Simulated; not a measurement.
# Ge18Ta9, r2SCAN: a self-consistent calculation at fixed positions

Program: an electronic-structure code (development build), plane waves with its own PAW datasets. The cell is a slab in vacuum. It was generated, and needn't be a real material.

## Input

Lengths are in Å, energies in eV and positions fractional. Keys for the starting density, mixing and convergence are left out.

```yaml
crystal:
  lattice:
    - [6.695147, 0.0, 0.0]
    - [-0.1691, -4.996121, 0.0]
    - [0.0, 0.0, 29.18664168]
  atoms:
    - { symbol: Ge, position: [0.498283, 0.20846, 0.29538817] }
    - { symbol: Ge, position: [0.53058, 0.695916, 0.43813578] }
    - { symbol: Ge, position: [0.556287, 0.194511, 0.58870689] }
    - { symbol: Ge, position: [0.854896, 0.675975, 0.39013942] }
    - { symbol: Ge, position: [0.88489, 0.203075, 0.5361738] }
    - { symbol: Ge, position: [0.920343, 0.695075, 0.68612802] }
    - { symbol: Ge, position: [0.184953, 0.468754, 0.36932417] }
    - { symbol: Ge, position: [0.215895, 0.95649, 0.51419707] }
    - { symbol: Ge, position: [0.238908, 0.451646, 0.65791849] }
    - { symbol: Ge, position: [0.51862, 0.190373, 0.39193472] }
    - { symbol: Ge, position: [0.547003, 0.725971, 0.53757067] }
    - { symbol: Ge, position: [0.572634, 0.211005, 0.68288047] }
    - { symbol: Ge, position: [0.819601, 0.709177, 0.29122912] }
    - { symbol: Ge, position: [0.854627, 0.1968, 0.43602587] }
    - { symbol: Ge, position: [0.898467, 0.694177, 0.58447554] }
    - { symbol: Ge, position: [0.1797, 0.948425, 0.32129627] }
    - { symbol: Ge, position: [0.195525, 0.453623, 0.46162168] }
    - { symbol: Ge, position: [0.231891, 0.939567, 0.61055594] }
    - { symbol: Ta, position: [0.512073, 0.706771, 0.34448064] }
    - { symbol: Ta, position: [0.545651, 0.190669, 0.48792591] }
    - { symbol: Ta, position: [0.567505, 0.68344, 0.63193808] }
    - { symbol: Ta, position: [0.859235, 0.194828, 0.33911472] }
    - { symbol: Ta, position: [0.875195, 0.699792, 0.48862434] }
    - { symbol: Ta, position: [0.892716, 0.204893, 0.63020277] }
    - { symbol: Ta, position: [0.182194, 0.958378, 0.41414606] }
    - { symbol: Ta, position: [0.214076, 0.435574, 0.56382875] }
    - { symbol: Ta, position: [0.24872, 0.948716, 0.70877088] }
kpoints:
  mp_grid: { grid: [3, 4, 1], shift: [0.5, 0.0, 0.0] }
magnetization:
  spin_polarized: false
scf:
  occupations: { method: gaussian, width: 0.0157 }
  lower_state_search: "off"
hamiltonian:
  pseudopotentials: { kind: paw }
  xc: r2scan
efield:
  axis: 3
  dipole_correction: true
basis:
  ecutwfc: 500
```

## Result

- Free energy: -166946.4071 eV per cell, -6183.2003 eV per atom (its zero depends on the PAW datasets)
- Energy extrapolated to zero smearing: -166946.4071 eV per cell
- Valence electrons: 369
- k-points at the start of the run: 7
- Spin: not polarised

Electrons near each atom are the smooth valence density's integral over a sphere (radii in Å: Ge 1.40, Ta 1.40). The spheres may overlap, only waves up to 11 Å⁻¹ are summed, and the values aren't ionic charges.

| Atom | Electrons |
|---|---|
| Ge 1 | 12.85 |
| Ge 2 | 13.23 |
| Ge 3 | 13.31 |
| Ge 4 | 13.27 |
| Ge 5 | 13.28 |
| Ge 6 | 12.96 |
| Ge 7 | 13.29 |
| Ge 8 | 13.26 |
| Ge 9 | 13.24 |
| Ge 10 | 13.26 |
| Ge 11 | 13.26 |
| Ge 12 | 13.06 |
| Ge 13 | 12.86 |
| Ge 14 | 13.32 |
| Ge 15 | 13.31 |
| Ge 16 | 13.14 |
| Ge 17 | 13.21 |
| Ge 18 | 13.25 |
| Ta 19 | 11.31 |
| Ta 20 | 11.25 |
| Ta 21 | 11.24 |
| Ta 22 | 11.14 |
| Ta 23 | 11.23 |
| Ta 24 | 11.22 |
| Ta 25 | 11.30 |
| Ta 26 | 11.29 |
| Ta 27 | 10.96 |

Long-wave Fourier components of the smooth valence density, as its integral over the cell times exp(-iG·r), in electrons:

| h k l | d, Å | Re | Im |
|---|---|---|---|
| 0 0 1 | 29.187 | -262 | -6.82 |
| 0 0 2 | 14.593 | 49.5 | 3.50 |
| 0 0 3 | 9.729 | 72.4 | 4.54 |
| 0 0 4 | 7.297 | -47.2 | -5.19 |
| 1 0 0 | 6.691 | -2.76 | -1.60 |
| 1 0 1 | 6.522 | 11.6 | 4.20 |
| 1 0 -1 | 6.522 | -11.1 | -1.77 |
| 1 0 2 | 6.082 | -0.84 | -0.01 |
| 1 0 -2 | 6.082 | 7.95 | 1.24 |
| 0 0 5 | 5.837 | -19.0 | -1.14 |
| 1 0 3 | 5.513 | -12.2 | -6.88 |
| 1 0 -3 | 5.513 | 5.93 | -0.51 |
| 0 1 0 | 4.996 | 8.52 | 3.42 |
| 1 0 4 | 4.932 | 6.65 | 5.74 |

This state isn't known to be the ground state.
